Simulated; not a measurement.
# OsO6NiBa2, PBE +U: a self-consistent calculation at fixed positions

Program: an electronic-structure code (development build), plane waves with its own PAW datasets. The cell is a known structure type with other elements put in, then strained and with its atoms displaced. It was generated, and needn't be a real material.

## Input

Lengths are in Å, energies in eV and positions fractional. Keys for the starting density, mixing and convergence are left out.

```yaml
crystal:
  lattice:
    - [-0.16846, 4.088683, 3.979842]
    - [3.855141, 0.004521, 3.806861]
    - [3.989666, 4.050228, -0.130005]
  atoms:
    - { symbol: Os, position: [0.990987, 0.012878, 0.012837] }
    - { symbol: O, position: [0.718834, 0.246287, 0.301278] }
    - { symbol: O, position: [0.269421, 0.760608, 0.259053] }
    - { symbol: O, position: [0.267308, 0.70905, 0.733431] }
    - { symbol: O, position: [0.728519, 0.242446, 0.751216] }
    - { symbol: O, position: [0.243803, 0.275196, 0.716872] }
    - { symbol: O, position: [0.739417, 0.741379, 0.258298] }
    - { symbol: Ni, position: [0.501716, 0.489789, 0.500515] }
    - { symbol: Ba, position: [0.259912, 0.265113, 0.253876] }
    - { symbol: Ba, position: [0.738446, 0.749922, 0.740924] }
kpoints:
  mp_grid: { grid: [4, 4, 4], shift: [0.0, 0.0, 0.0] }
magnetization:
  spin_polarized: true
scf:
  occupations: { method: tetrahedron }
hamiltonian:
  pseudopotentials: { kind: paw }
  xc: pbe
  hubbard:
    projectors: all-electron-ortho-atomic
    sites: [{ species: Ni, l: d, u_eff: 2.68 }]
basis:
  ecutwfc: 420
```

## Result

- Free energy: -32526.4267 eV per cell, -3252.6427 eV per atom (its zero depends on the PAW datasets)
- Valence electrons: 90
- k-points at the start of the run: 36
- Spin: collinear
- Total spin moment of the cell: about 4.0 μB

Electrons near each atom are the smooth valence density's integral over a sphere (radii in Å: Os 1.40, O 0.95, Ni 1.38, Ba 1.40). The spheres may overlap, only waves up to 11 Å⁻¹ are summed, and the values aren't ionic charges. The spin moments are the program's own, from other spheres that don't overlap.

| Atom | Electrons | Spin moment, μB |
|---|---|---|
| Os 1 | 14.61 | 1.21 |
| O 2 | 5.70 | 0.12 |
| O 3 | 5.62 | 0.15 |
| O 4 | 5.62 | 0.05 |
| O 5 | 5.63 | 0.15 |
| O 6 | 5.65 | 0.14 |
| O 7 | 5.64 | 0.16 |
| Ni 8 | 19.01 | 1.23 |
| Ba 9 | 7.46 | 0.01 |
| Ba 10 | 7.46 | 0.01 |

Eigenvalues of the Hubbard occupation matrices (spin up; spin down):

- Ni 8 3d: 0.80 0.93 0.99 1.00 1.00; 0.26 0.33 0.95 0.96 0.97

Long-wave Fourier components of the smooth valence density, as its integral over the cell times exp(-iG·r), in electrons:

| h k l | d, Å | Re | Im |
|---|---|---|---|
| 1 0 0 | 4.777 | -7.46 | 0.75 |
| 0 0 1 | 4.717 | -7.91 | -0.76 |
| 1 1 1 | 4.513 | -5.74 | -2.06 |
| 0 1 0 | 4.505 | -5.87 | -2.00 |
| 1 0 1 | 4.067 | 25.8 | 0.21 |
| 0 1 1 | 3.998 | 26.1 | -1.04 |
| 1 1 0 | 3.950 | 25.6 | 2.80 |
| 1 0 -1 | 2.923 | 20.2 | 0.32 |
| 1 -1 0 | 2.862 | 19.2 | 2.08 |
| 2 1 1 | 2.848 | 19.3 | 0.09 |
| 1 1 2 | 2.840 | 19.3 | 1.18 |
| 0 1 -1 | 2.819 | 18.7 | 3.50 |
| 1 2 1 | 2.709 | 17.8 | -2.72 |
| 2 0 1 | 2.472 | -2.02 | 0.69 |

This state isn't known to be the ground state.
